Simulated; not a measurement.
# RuNaO2SrHSiGa, PBE: a self-consistent calculation at fixed positions

Program: an electronic-structure code (development build), plane waves with its own PAW datasets. The cell is a stack of two films. It was generated, and needn't be a real material.

## Input

Lengths are in Å, energies in eV and positions fractional. Keys for the starting density, mixing and convergence are left out.

```yaml
crystal:
  lattice:
    - [3.558399, 0.057168, 0.01965]
    - [-0.086434, -5.350796, 0.010928]
    - [0.0373, -0.01372, 6.729637]
  atoms:
    - { symbol: Ru, position: [0.66084, 0.327381, 0.246441] }
    - { symbol: Na, position: [0.139812, 0.807062, 0.249869] }
    - { symbol: O, position: [0.64347, 0.588882, 0.075779] }
    - { symbol: O, position: [0.128803, 0.166237, 0.097895] }
    - { symbol: Sr, position: [0.12337, 0.779569, 0.831678] }
    - { symbol: H, position: [0.12799, 0.651845, 0.44147] }
    - { symbol: Si, position: [0.605464, 0.233821, 0.645636] }
    - { symbol: Ga, position: [0.097426, 0.334556, 0.443563] }
kpoints:
  mp_grid: { grid: [5, 4, 3], shift: [0.0, 0.5, 0.0] }
magnetization:
  spin_polarized: false
scf:
  occupations: { method: fermi_dirac }
  lower_state_search: "off"
hamiltonian:
  pseudopotentials: { kind: paw }
  xc: pbe
basis:
  ecutwfc: 420
```

## Result

- Free energy: -16474.2292 eV per cell, -2059.2787 eV per atom (its zero depends on the PAW datasets)
- Energy extrapolated to zero smearing: -16474.1406 eV per cell
- Valence electrons: 65
- k-points at the start of the run: 30
- Spin: not polarised

Electrons near each atom are the smooth valence density's integral over a sphere (radii in Å: Ru 1.40, Na 1.40, O 0.95, Sr 1.40, H 0.66, Si 1.40, Ga 1.40). The spheres may overlap, only waves up to 11 Å⁻¹ are summed, and the values aren't ionic charges.

| Atom | Electrons |
|---|---|
| Ru 1 | 15.77 |
| Na 2 | 8.76 |
| O 3 | 5.69 |
| O 4 | 5.52 |
| Sr 5 | 8.03 |
| H 6 | 0.70 |
| Si 7 | 3.33 |
| Ga 8 | 13.27 |

Long-wave Fourier components of the smooth valence density, as its integral over the cell times exp(-iG·r), in electrons:

| h k l | d, Å | Re | Im |
|---|---|---|---|
| 0 0 1 | 6.729 | 0.09 | -23.3 |
| 0 1 0 | 5.349 | -10.0 | -10.8 |
| 0 1 1 | 4.196 | -7.63 | 17.6 |
| 0 1 -1 | 4.178 | 15.7 | 4.00 |
| 1 0 0 | 3.557 | 10.4 | -5.00 |
| 0 0 2 | 3.365 | -8.17 | 1.12 |
| 1 0 1 | 3.159 | -2.02 | 3.81 |
| 1 0 -1 | 3.130 | -8.59 | 4.16 |
| 1 -1 0 | 3.007 | -2.93 | -10.3 |
| 1 1 0 | 2.919 | 10.9 | -5.38 |
| 0 1 2 | 2.854 | -5.34 | -6.86 |
| 0 1 -2 | 2.842 | -1.85 | -3.63 |
| 1 -1 1 | 2.752 | -0.89 | -8.95 |
| 1 -1 -1 | 2.738 | 12.9 | -10.9 |

This state isn't known to be the ground state.
